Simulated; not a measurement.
# ClLuO4Bi2, PBE: a self-consistent calculation at fixed positions

Program: an electronic-structure code (development build), plane waves with its own PAW datasets. The cell is strained, with displaced atoms. It was generated, and needn't be a real material.

## Input

Lengths are in Å, energies in eV and positions fractional. Keys for the starting density, mixing and convergence are left out.

```yaml
crystal:
  lattice:
    - [3.693617, 0.011222, -0.004151]
    - [0.011222, 3.717822, 0.01035]
    - [-0.009615, 0.023974, 8.618444]
  atoms:
    - { symbol: Cl, position: [0.986028, 0.991865, 0.504971] }
    - { symbol: Lu, position: [0.002551, 0.004709, 0.990116] }
    - { symbol: O, position: [0.47875, 0.01928, 0.849155] }
    - { symbol: O, position: [0.999813, 0.518476, 0.854248] }
    - { symbol: O, position: [0.510923, 0.983969, 0.141602] }
    - { symbol: O, position: [0.988044, 0.500604, 0.156277] }
    - { symbol: Bi, position: [0.491105, 0.501709, 0.721805] }
    - { symbol: Bi, position: [0.517964, 0.493806, 0.274428] }
kpoints:
  mp_grid: { grid: [5, 5, 2], shift: [0.0, 0.5, 0.0] }
magnetization:
  spin_polarized: false
scf:
  occupations: { method: methfessel_paxton, width: 0.0565 }
  lower_state_search: "off"
hamiltonian:
  pseudopotentials: { kind: paw }
  xc: pbe
basis:
  ecutwfc: 420
```

## Result

- Free energy: -42879.5424 eV per cell, -5359.9428 eV per atom (its zero depends on the PAW datasets)
- Energy extrapolated to zero smearing: -42879.5424 eV per cell
- Valence electrons: 86
- k-points at the start of the run: 26
- Spin: not polarised

Electrons near each atom are the smooth valence density's integral over a sphere (radii in Å: Cl 1.28, Lu 1.40, O 0.95, Bi 1.40). The spheres may overlap, only waves up to 11 Å⁻¹ are summed, and the values aren't ionic charges.

| Atom | Electrons |
|---|---|
| Cl 1 | 6.23 |
| Lu 2 | 23.29 |
| O 3 | 5.83 |
| O 4 | 5.82 |
| O 5 | 5.78 |
| O 6 | 5.81 |
| Bi 7 | 12.91 |
| Bi 8 | 12.99 |

Long-wave Fourier components of the smooth valence density, as its integral over the cell times exp(-iG·r), in electrons:

| h k l | d, Å | Re | Im |
|---|---|---|---|
| 0 0 1 | 8.618 | 26.4 | 1.56 |
| 0 0 2 | 4.309 | -0.78 | 1.78 |
| 0 1 0 | 3.718 | 4.76 | -0.10 |
| 1 0 0 | 3.694 | 4.89 | 0.67 |
| 0 1 1 | 3.421 | 17.6 | 1.29 |
| 0 1 -1 | 3.407 | 17.6 | -2.10 |
| 1 0 -1 | 3.398 | 14.6 | -1.61 |
| 1 0 1 | 3.392 | 19.6 | 0.27 |
| 0 0 3 | 2.873 | 3.90 | 3.81 |
| 0 1 2 | 2.823 | 34.8 | 1.67 |
| 1 0 -2 | 2.808 | 32.0 | -2.88 |
| 0 1 -2 | 2.807 | 33.3 | -2.05 |
| 1 0 2 | 2.801 | 33.6 | 2.16 |
| 1 1 0 | 2.628 | 15.7 | -0.52 |

This state isn't known to be the ground state.
